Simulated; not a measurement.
# I2O2Br2Sc2B4C4, r2SCAN: a self-consistent calculation at fixed positions

Program: an electronic-structure code (development build), plane waves with its own PAW datasets. The cell is a stack of two films. It was generated, and needn't be a real material.

## Input

Lengths are in Å, energies in eV and positions fractional. Keys for the starting density, mixing and convergence are left out.

```yaml
crystal:
  lattice:
    - [3.508891, -0.026796, -0.003713]
    - [-0.061451, 8.047275, 0.000632]
    - [-0.008827, 0.000656, 8.161611]
  atoms:
    - { symbol: I, position: [0.678275, 0.757389, 0.146165] }
    - { symbol: I, position: [0.252613, 0.5186, 0.416712] }
    - { symbol: O, position: [0.230108, 0.62064, 0.143924] }
    - { symbol: O, position: [0.727463, 0.654463, 0.412313] }
    - { symbol: Br, position: [0.231222, 0.992548, 0.129728] }
    - { symbol: Br, position: [0.743857, 0.302107, 0.420768] }
    - { symbol: Sc, position: [0.820158, 0.832495, 0.736941] }
    - { symbol: Sc, position: [0.872861, 0.342452, 0.73316] }
    - { symbol: B, position: [0.391237, 0.584707, 0.80951] }
    - { symbol: B, position: [0.341229, 0.951867, 0.934814] }
    - { symbol: B, position: [0.365153, 0.098746, 0.636589] }
    - { symbol: B, position: [0.35242, 0.224949, 0.907942] }
    - { symbol: C, position: [0.359368, 0.585312, 0.647621] }
    - { symbol: C, position: [0.37657, 0.744247, 0.896884] }
    - { symbol: C, position: [0.318298, 0.098594, 0.787599] }
    - { symbol: C, position: [0.333769, 0.434716, 0.93501] }
kpoints:
  mp_grid: { grid: [5, 3, 3], shift: [0.5, 0.0, 0.0] }
magnetization:
  spin_polarized: false
scf:
  occupations: { method: fermi_dirac, width: 0.044 }
  lower_state_search: "off"
hamiltonian:
  pseudopotentials: { kind: paw }
  xc: r2scan
basis:
  ecutwfc: 500
```

## Result

- Free energy: -27668.0807 eV per cell, -1729.2550 eV per atom (its zero depends on the PAW datasets)
- Energy extrapolated to zero smearing: -27668.0664 eV per cell
- Valence electrons: 110
- k-points at the start of the run: 23
- Spin: not polarised

Electrons near each atom are the smooth valence density's integral over a sphere (radii in Å: I 1.40, O 0.95, Br 1.40, Sc 1.40, B 1.15, C 1.06). The spheres may overlap, only waves up to 11 Å⁻¹ are summed, and the values aren't ionic charges.

| Atom | Electrons |
|---|---|
| I 1 | 15.48 |
| I 2 | 15.58 |
| O 3 | 5.73 |
| O 4 | 5.75 |
| Br 5 | 6.77 |
| Br 6 | 6.43 |
| Sc 7 | 9.58 |
| Sc 8 | 9.65 |
| B 9 | 4.41 |
| B 10 | 3.70 |
| B 11 | 3.52 |
| B 12 | 3.37 |
| C 13 | 4.25 |
| C 14 | 4.15 |
| C 15 | 4.75 |
| C 16 | 3.73 |

Long-wave Fourier components of the smooth valence density, as its integral over the cell times exp(-iG·r), in electrons:

| h k l | d, Å | Re | Im |
|---|---|---|---|
| 0 0 1 | 8.162 | 0.55 | 2.26 |
| 0 1 0 | 8.047 | -19.4 | 20.7 |
| 0 1 1 | 5.730 | 32.6 | 17.9 |
| 0 1 -1 | 5.730 | 2.93 | 3.07 |
| 0 0 2 | 4.081 | -9.31 | 0.98 |
| 0 2 0 | 4.023 | -5.26 | -1.30 |
| 0 1 2 | 3.640 | 4.51 | -16.8 |
| 0 1 -2 | 3.639 | -20.0 | 10.1 |
| 0 2 1 | 3.609 | -22.0 | 3.00 |
| 0 2 -1 | 3.608 | 1.23 | 6.33 |
| 1 0 0 | 3.509 | -7.53 | -3.51 |
| 1 -1 0 | 3.234 | 7.50 | 15.4 |
| 1 0 -1 | 3.226 | -3.55 | -6.34 |
| 1 0 1 | 3.221 | -6.64 | 1.97 |

This state isn't known to be the ground state.
